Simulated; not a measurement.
# F3BeCa, r2SCAN50: a self-consistent calculation at fixed positions

Program: an electronic-structure code (development build), plane waves with its own PAW datasets. The cell is a known structure type with other elements put in, at an estimated volume. It was generated, and needn't be a real material.

## Input

Lengths are in Å, energies in eV and positions fractional. Keys for the starting density, mixing and convergence are left out.

```yaml
crystal:
  lattice:
    - [3.887518, 0.0, 0.0]
    - [0.0, 3.887518, 0.0]
    - [0.0, 0.0, 3.887518]
  atoms:
    - { symbol: F, position: [0.0, 0.5, 0.5] }
    - { symbol: F, position: [0.5, 0.0, 0.5] }
    - { symbol: F, position: [0.5, 0.5, 0.0] }
    - { symbol: Be, position: [0.0, 0.0, 0.0] }
    - { symbol: Ca, position: [0.5, 0.5, 0.5] }
kpoints:
  mp_grid: { grid: [3, 3, 3], shift: [0, 0, 0] }
magnetization:
  spin_polarized: false
scf:
  occupations: { method: methfessel_paxton, width: 0.0261 }
hamiltonian:
  pseudopotentials: { kind: paw }
  xc: r2scan50
basis:
  ecutwfc: 500
```

## Result

The hybrid ran on the mesh above. Its free energy and density were then corrected to a 5×5×5 mesh, by adding the change that an r2SCAN run showed between the two meshes.

- Free energy: -4341.0232 eV per cell, -868.2046 eV per atom (its zero depends on the PAW datasets)
- Valence electrons: 33
- k-points at the start of the run: 4
- Spin: not polarised

Electrons near each atom are the smooth valence density's integral over a sphere (radii in Å: F 0.96, Be 1.31, Ca 1.40). The spheres may overlap, only waves up to 11 Å⁻¹ are summed, and the values aren't ionic charges.

| Atom | Electrons |
|---|---|
| F 1 | 6.88 |
| F 2 | 6.88 |
| F 3 | 6.88 |
| Be 4 | 0.79 |
| Ca 5 | 10.09 |

Long-wave Fourier components of the smooth valence density, as its integral over the cell times exp(-iG·r), in electrons:

| h k l | d, Å | Re | Im |
|---|---|---|---|
| 0 0 1 | 3.888 | -12.5 | 0.00 |
| 0 1 0 | 3.888 | -12.5 | 0.00 |
| 1 0 0 | 3.888 | -12.5 | 0.00 |
| 0 1 1 | 2.749 | 0.18 | 0.00 |
| 0 1 -1 | 2.749 | 0.18 | 0.00 |
| 1 0 1 | 2.749 | 0.18 | 0.00 |
| 1 0 -1 | 2.749 | 0.18 | 0.00 |
| 1 1 0 | 2.749 | 0.18 | 0.00 |
| 1 -1 0 | 2.749 | 0.18 | 0.00 |
| 1 1 1 | 2.244 | 9.42 | 0.00 |
| 1 1 -1 | 2.244 | 9.42 | 0.00 |
| 1 -1 1 | 2.244 | 9.42 | 0.00 |
| 1 -1 -1 | 2.244 | 9.42 | 0.00 |
| 0 0 2 | 1.944 | 15.3 | 0.00 |

This state isn't known to be the ground state.
